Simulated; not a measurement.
# In2O6BSi, PBE: a self-consistent calculation at fixed positions

Program: an electronic-structure code (development build), plane waves with its own PAW datasets. The cell is a crystal's, with a point defect. It was generated, and needn't be a real material.

## Input

Lengths are in Å, energies in eV and positions fractional. Keys for the starting density, mixing and convergence are left out.

```yaml
crystal:
  lattice:
    - [2.503659, 4.326858, 0.044741]
    - [-2.469464, 4.307116, 0.023856]
    - [-2.458573, 1.47139, 5.347299]
  atoms:
    - { symbol: In, position: [0.991996, 0.961725, 0.989446] }
    - { symbol: In, position: [0.516912, 0.990797, 0.492544] }
    - { symbol: O, position: [0.964442, 0.771674, 0.768685] }
    - { symbol: O, position: [0.251581, 0.152413, 0.76448] }
    - { symbol: O, position: [0.516921, 0.522746, 0.755401] }
    - { symbol: O, position: [0.022805, 0.211292, 0.248901] }
    - { symbol: O, position: [0.779377, 0.774454, 0.291761] }
    - { symbol: O, position: [0.466123, 0.478782, 0.257756] }
    - { symbol: B, position: [0.212263, 0.523239, 0.736793] }
    - { symbol: Si, position: [0.730892, 0.512041, 0.260077] }
kpoints:
  mp_grid: { grid: [4, 5, 4], shift: [0.5, 0.0, 0.5] }
magnetization:
  spin_polarized: false
scf:
  occupations: { method: fermi_dirac }
  lower_state_search: "off"
hamiltonian:
  pseudopotentials: { kind: paw }
  xc: pbe
basis:
  ecutwfc: 420
```

## Result

- Free energy: -15391.6146 eV per cell, -1539.1615 eV per atom (its zero depends on the PAW datasets)
- Energy extrapolated to zero smearing: -15391.5975 eV per cell
- Valence electrons: 69
- k-points at the start of the run: 40
- Spin: not polarised

Electrons near each atom are the smooth valence density's integral over a sphere (radii in Å: In 1.40, O 0.95, B 1.15, Si 1.40). The spheres may overlap, only waves up to 11 Å⁻¹ are summed, and the values aren't ionic charges.

| Atom | Electrons |
|---|---|
| In 1 | 11.64 |
| In 2 | 11.64 |
| O 3 | 5.97 |
| O 4 | 5.65 |
| O 5 | 5.72 |
| O 6 | 5.89 |
| O 7 | 5.95 |
| O 8 | 6.02 |
| B 9 | 4.19 |
| Si 10 | 8.44 |

Long-wave Fourier components of the smooth valence density, as its integral over the cell times exp(-iG·r), in electrons:

| h k l | d, Å | Re | Im |
|---|---|---|---|
| 0 0 1 | 5.346 | -0.65 | 0.02 |
| 1 0 0 | 4.191 | 1.12 | 1.36 |
| 1 1 0 | 4.152 | 0.42 | 2.19 |
| 0 1 1 | 4.149 | -2.45 | 2.49 |
| 1 1 1 | 3.826 | 12.2 | 2.24 |
| 0 1 0 | 3.785 | 9.86 | 3.89 |
| 1 0 -1 | 3.782 | 8.55 | -2.33 |
| 1 0 1 | 2.962 | 22.8 | -1.56 |
| 0 1 2 | 2.932 | 17.5 | 3.58 |
| 1 1 -1 | 2.915 | 19.4 | 1.17 |
| 0 0 2 | 2.673 | -12.4 | 5.92 |
| 1 1 2 | 2.594 | -2.86 | 1.02 |
| 0 1 -1 | 2.569 | 2.22 | -0.92 |
| 1 0 -2 | 2.558 | 1.10 | 1.06 |

This state isn't known to be the ground state.
